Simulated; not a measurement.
# SeSn, PBE: a self-consistent calculation at fixed positions

Program: an electronic-structure code (development build), plane waves with its own PAW datasets. The cell is a known structure type with other elements put in, then strained and with its atoms displaced. It was generated, and needn't be a real material.

## Input

Lengths are in Å, energies in eV and positions fractional. Keys for the starting density, mixing and convergence are left out.

```yaml
crystal:
  lattice:
    - [-0.021117, 2.961941, 2.923827]
    - [2.983062, -0.033222, 2.935932]
    - [3.036061, 3.027044, -0.08622]
  atoms:
    - { symbol: Se, position: [0.496675, 0.490586, 0.514889] }
    - { symbol: Sn, position: [0.006982, 0.974135, 0.01172] }
kpoints:
  mp_grid: { grid: [5, 5, 5], shift: [0.0, 0.0, 0.5] }
magnetization:
  spin_polarized: false
scf:
  occupations: { method: fermi_dirac }
  lower_state_search: "off"
hamiltonian:
  pseudopotentials: { kind: paw }
  xc: pbe
basis:
  ecutwfc: 420
```

## Result

- Free energy: -11494.1419 eV per cell, -5747.0709 eV per atom (its zero depends on the PAW datasets)
- Energy extrapolated to zero smearing: -11494.1389 eV per cell
- Valence electrons: 30
- k-points at the start of the run: 63
- Spin: not polarised

Electrons near each atom are the smooth valence density's integral over a sphere (radii in Å: Se 1.40, Sn 1.40). The spheres may overlap, only waves up to 11 Å⁻¹ are summed, and the values aren't ionic charges.

| Atom | Electrons |
|---|---|
| Se 1 | 14.97 |
| Sn 2 | 12.03 |

Long-wave Fourier components of the smooth valence density, as its integral over the cell times exp(-iG·r), in electrons:

| h k l | d, Å | Re | Im |
|---|---|---|---|
| 0 0 1 | 3.544 | -2.81 | 0.45 |
| 0 1 0 | 3.462 | -2.90 | 0.76 |
| 1 0 0 | 3.443 | -2.81 | -0.64 |
| 1 1 1 | 3.410 | -2.81 | 0.56 |
| 0 1 1 | 3.019 | 19.1 | 0.33 |
| 1 0 1 | 3.010 | 19.0 | -1.74 |
| 1 1 0 | 2.971 | 18.8 | 1.81 |
| 0 1 -1 | 2.150 | 13.8 | 2.61 |
| 1 0 -1 | 2.144 | 14.0 | 1.12 |
| 1 1 2 | 2.142 | 14.0 | -1.05 |
| 1 -1 0 | 2.121 | 13.7 | -1.47 |
| 1 2 1 | 2.092 | 13.5 | 1.51 |
| 2 1 1 | 2.081 | 13.6 | 0.07 |
| 0 1 2 | 1.841 | -2.37 | 0.96 |

This state isn't known to be the ground state.
